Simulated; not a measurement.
# Ti2As2, PBE: a self-consistent calculation at fixed positions

Program: an electronic-structure code (development build), plane waves with its own PAW datasets. The cell is a known structure type with other elements put in, at an estimated volume. It was generated, and needn't be a real material.

## Input

Lengths are in Å, energies in eV and positions fractional. Keys for the starting density, mixing and convergence are left out.

```yaml
crystal:
  lattice:
    - [5.31079661, 2.6553983, 2.6553983]
    - [2.6553983, 5.31079661, 2.6553983]
    - [2.6553983, 2.6553983, 5.31079661]
  atoms:
    - { symbol: Ti, position: [0.0, 0.0, 0.0], spin: 1.0 }
    - { symbol: Ti, position: [0.5, 0.5, 0.5], spin: 1.0 }
    - { symbol: As, position: [0.25, 0.25, 0.25] }
    - { symbol: As, position: [0.75, 0.75, 0.75] }
kpoints:
  mp_grid: { grid: [6, 6, 6], shift: [0.5, 0.5, 0.5] }
magnetization:
  spin_polarized: true
scf:
  occupations: { method: fermi_dirac, width: 0.0411 }
hamiltonian:
  pseudopotentials: { kind: paw }
  xc: pbe
basis:
  ecutwfc: 420
```

## Result

- Free energy: -14714.8317 eV per cell, -3678.7079 eV per atom (its zero depends on the PAW datasets)
- Energy extrapolated to zero smearing: -14714.8240 eV per cell
- Valence electrons: 54
- k-points at the start of the run: 28
- Spin: collinear, with every site's spin moment under 0.01 μB

Electrons near each atom are the smooth valence density's integral over a sphere (radii in Å: Ti 1.40, As 1.40). The spheres may overlap, only waves up to 11 Å⁻¹ are summed, and the values aren't ionic charges.

| Atom | Electrons |
|---|---|
| Ti 1 | 10.80 |
| Ti 2 | 10.80 |
| As 3 | 14.30 |
| As 4 | 14.30 |

Long-wave Fourier components of the smooth valence density, as the integral over the cell of the density times exp(-iG·r), in electrons:

| h k l | d, Å | Re | Im |
|---|---|---|---|
| 1 0 1 | 3.066 | -5.72 | 0.00 |
| 1 1 0 | 3.066 | -5.72 | 0.00 |
| 0 1 1 | 3.066 | -5.72 | 0.00 |
| 2 2 2 | 3.066 | -5.71 | 0.00 |
| 2 1 1 | 2.655 | 31.5 | 0.00 |
| 1 1 2 | 2.655 | 31.5 | 0.00 |
| 1 2 1 | 2.655 | 31.5 | 0.00 |
| 1 -1 0 | 1.878 | 22.2 | 0.00 |
| 0 1 -1 | 1.878 | 22.2 | 0.00 |
| 1 0 -1 | 1.878 | 22.2 | 0.00 |
| 3 2 3 | 1.878 | 22.2 | 0.00 |
| 3 3 2 | 1.878 | 22.2 | 0.00 |
| 2 3 3 | 1.878 | 22.2 | 0.00 |
| 2 0 0 | 1.601 | -4.10 | 0.00 |

This state isn't known to be the ground state.
